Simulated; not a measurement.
# Ti4Ge4Gd4, a composed functional: a self-consistent calculation at fixed positions

Program: an electronic-structure code (development build), plane waves with its own PAW datasets. The cell is a slab in vacuum. It was generated, and needn't be a real material.

## Input

Lengths are in Å, energies in eV and positions fractional. Keys for the starting density, mixing and convergence are left out.

```yaml
crystal:
  lattice:
    - [4.020309, 0.0, 0.0]
    - [-0.135436, 8.637731, 0.0]
    - [0.0, 0.0, 23.37262071]
  atoms:
    - { symbol: Ti, position: [0.767011, 0.804473, 0.47778338] }
    - { symbol: Ti, position: [0.755863, 0.592405, 0.63632662] }
    - { symbol: Ti, position: [0.250383, 0.911766, 0.40918931] }
    - { symbol: Ti, position: [0.253871, 0.692545, 0.55277376] }
    - { symbol: Ge, position: [0.230847, 0.213758, 0.36367338] }
    - { symbol: Ge, position: [0.256929, 0.001202, 0.51476198] }
    - { symbol: Ge, position: [0.769304, 0.742692, 0.36707728] }
    - { symbol: Ge, position: [0.755472, 0.520488, 0.52300632] }
    - { symbol: Gd, position: [0.241815, 0.54152, 0.42396792] }
    - { symbol: Gd, position: [0.250469, 0.312354, 0.5775928] }
    - { symbol: Gd, position: [0.759416, 0.182028, 0.45577656] }
    - { symbol: Gd, position: [0.748526, 0.970141, 0.61067567] }
kpoints:
  mp_grid: { grid: [5, 2, 1], shift: [0.5, 0.0, 0.0] }
magnetization:
  spin_polarized: false
scf:
  occupations: { method: methfessel_paxton, width: 0.0391 }
  lower_state_search: "off"
hamiltonian:
  pseudopotentials: { kind: paw }
  xc: { exchange: rpw86, correlation: none }
efield:
  axis: 3
  dipole_correction: true
basis:
  ecutwfc: 420
```

## Result

- Free energy: -64272.0512 eV per cell, -5356.0043 eV per atom (its zero depends on the PAW datasets)
- Energy extrapolated to zero smearing: -64272.0502 eV per cell
- Valence electrons: 176
- k-points at the start of the run: 6
- Spin: not polarised

Electrons near each atom are the smooth valence density's integral over a sphere (radii in Å: Ti 1.40, Ge 1.40, Gd 1.40). The spheres may overlap, only waves up to 11 Å⁻¹ are summed, and the values aren't ionic charges.

| Atom | Electrons |
|---|---|
| Ti 1 | 11.05 |
| Ti 2 | 10.60 |
| Ti 3 | 10.92 |
| Ti 4 | 10.95 |
| Ge 5 | 12.73 |
| Ge 6 | 13.29 |
| Ge 7 | 12.95 |
| Ge 8 | 13.28 |
| Gd 9 | 15.88 |
| Gd 10 | 15.85 |
| Gd 11 | 15.91 |
| Gd 12 | 15.85 |

Long-wave Fourier components of the smooth valence density, as its integral over the cell times exp(-iG·r), in electrons:

| h k l | d, Å | Re | Im |
|---|---|---|---|
| 0 0 1 | 23.373 | -149 | -6.12 |
| 0 0 2 | 11.686 | 83.6 | 7.69 |
| 0 1 0 | 8.638 | 3.26 | 11.9 |
| 0 1 1 | 8.102 | -3.39 | -12.9 |
| 0 1 -1 | 8.102 | -2.35 | -5.85 |
| 0 0 3 | 7.791 | -15.3 | -3.60 |
| 0 1 2 | 6.946 | 1.00 | 8.43 |
| 0 1 -2 | 6.946 | 2.54 | -1.13 |
| 0 0 4 | 5.843 | -25.3 | -2.98 |
| 0 1 3 | 5.785 | 3.02 | -2.37 |
| 0 1 -3 | 5.785 | -3.76 | 5.20 |
| 0 1 4 | 4.840 | -4.84 | 0.62 |
| 0 1 -4 | 4.840 | 4.32 | -5.52 |
| 0 0 5 | 4.675 | 29.6 | 7.17 |

A later search on this cell and these settings reached a lower state, so the state above isn't the ground state.
